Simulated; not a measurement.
# Na, PBE: a self-consistent calculation at fixed positions

Program: an electronic-structure code (development build), plane waves with its own PAW datasets. The system is an isolated atom, molecule or cluster in a periodic box.

## Input

Lengths are in Å, energies in eV and positions fractional. Keys for the starting density, mixing and convergence are left out.

```yaml
crystal:
  lattice:
    - [5.703267, 0.0, 0.0]
    - [0.0, 7.786087, 0.0]
    - [0.0, 0.0, 8.447328]
  atoms:
    - { symbol: Na, position: [0.187491, 0.765925, 0.426095] }
kpoints:
  mp_grid: { grid: [1, 1, 1], shift: [0.0, 0.0, 0.0] }
magnetization:
  spin_polarized: false
scf:
  occupations: { method: fermi_dirac }
  lower_state_search: "off"
hamiltonian:
  pseudopotentials: { kind: paw }
  xc: pbe
basis:
  ecutwfc: 420
```

## Result

- Free energy: -1485.7010 eV per cell, -1485.7010 eV per atom (its zero depends on the PAW datasets)
- Energy extrapolated to zero smearing: -1485.6317 eV per cell
- Valence electrons: 9
- k-points at the start of the run: 1
- Spin: not polarised

Electrons near each atom are the smooth valence density's integral over a sphere (radii in Å: Na 1.40). The spheres may overlap, only waves up to 11 Å⁻¹ are summed, and the values aren't ionic charges.

| Atom | Electrons |
|---|---|
| Na 1 | 8.13 |

Long-wave Fourier components of the smooth valence density, as its integral over the cell times exp(-iG·r), in electrons:

| h k l | d, Å | Re | Im |
|---|---|---|---|
| 0 0 1 | 8.447 | -7.49 | -3.75 |
| 0 1 0 | 7.786 | 0.83 | 8.23 |
| 0 1 1 | 5.725 | 2.81 | -7.38 |
| 0 1 -1 | 5.725 | -4.22 | -6.67 |
| 1 0 0 | 5.703 | 2.98 | -7.18 |
| 1 0 1 | 4.727 | -5.69 | 4.93 |
| 1 0 -1 | 4.727 | 0.54 | 7.51 |
| 1 1 0 | 4.601 | 7.17 | 2.16 |
| 1 -1 0 | 4.601 | -6.59 | -3.54 |
| 0 0 2 | 4.224 | 4.44 | 5.95 |
| 1 1 1 | 4.040 | -5.29 | -5.00 |
| 1 1 -1 | 4.040 | -7.17 | 1.24 |
| 1 -1 1 | 4.040 | 4.19 | 5.95 |
| 1 -1 -1 | 4.040 | 7.28 | 0.21 |

This state isn't known to be the ground state.
